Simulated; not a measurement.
# K2TiF4, r2SCAN: a self-consistent calculation at fixed positions

Program: an electronic-structure code (development build), plane waves with its own PAW datasets. The cell is a known structure type with other elements put in, at an estimated volume. It was generated, and needn't be a real material.

## Input

Lengths are in Å, energies in eV and positions fractional. Keys for the starting density, mixing and convergence are left out.

```yaml
crystal:
  lattice:
    - [0.0, 4.03534406, 0.0]
    - [4.03534406, 0.0, 0.0]
    - [2.01767153, 2.01767153, -6.58043658]
  atoms:
    - { symbol: K, position: [0.35377, 0.35377, 0.29246] }
    - { symbol: K, position: [0.64623, 0.64623, 0.70754] }
    - { symbol: Ti, position: [0.0, 0.0, 0.0] }
    - { symbol: F, position: [0.5, 0.0, 0.0] }
    - { symbol: F, position: [0.0, 0.5, 0.0] }
    - { symbol: F, position: [0.15331, 0.15331, 0.69338] }
    - { symbol: F, position: [0.84669, 0.84669, 0.30662] }
kpoints:
  mp_grid: { grid: [5, 5, 3], shift: [0.5, 0.5, 0.0] }
magnetization:
  spin_polarized: true
scf:
  occupations: { method: fermi_dirac }
hamiltonian:
  pseudopotentials: { kind: paw }
  xc: r2scan
basis:
  ecutwfc: 500
```

## Result

- Free energy: -8838.0260 eV per cell, -1262.5751 eV per atom (its zero depends on the PAW datasets)
- Energy extrapolated to zero smearing: -8838.0009 eV per cell
- Valence electrons: 58
- k-points at the start of the run: 24
- Spin: collinear
- Total spin moment of the cell: about 1.9 μB

Electrons near each atom are the smooth valence density's integral over a sphere (radii in Å: K 1.40, Ti 1.40, F 0.96). The spheres may overlap, only waves up to 11 Å⁻¹ are summed, and the values aren't ionic charges. The spin moments are the program's own, from other spheres that don't overlap.

| Atom | Electrons | Spin moment, μB |
|---|---|---|
| K 1 | 7.85 | 0.01 |
| K 2 | 7.85 | 0.01 |
| Ti 3 | 11.60 | 1.28 |
| F 4 | 6.80 | 0.03 |
| F 5 | 6.80 | 0.03 |
| F 6 | 6.75 | 0.01 |
| F 7 | 6.75 | 0.01 |

Long-wave Fourier components of the smooth valence density, as its integral over the cell times exp(-iG·r), in electrons:

| h k l | d, Å | Re | Im |
|---|---|---|---|
| 0 0 1 | 6.580 | 15.3 | 0.00 |
| 0 1 0 | 3.858 | 8.28 | 0.00 |
| 0 1 1 | 3.858 | 8.28 | 0.00 |
| 1 0 0 | 3.858 | 8.28 | 0.00 |
| 1 0 1 | 3.858 | 8.28 | 0.00 |
| 0 0 2 | 3.290 | 1.23 | 0.00 |
| 0 1 2 | 2.970 | 5.91 | 0.00 |
| 0 1 -1 | 2.970 | 5.91 | 0.00 |
| 1 0 2 | 2.970 | 5.91 | 0.00 |
| 1 0 -1 | 2.970 | 5.91 | 0.00 |
| 1 -1 0 | 2.853 | 16.9 | 0.00 |
| 1 1 1 | 2.853 | 16.7 | 0.00 |
| 1 1 0 | 2.618 | -9.55 | 0.00 |
| 1 1 2 | 2.618 | -9.55 | 0.00 |

This state isn't known to be the ground state.
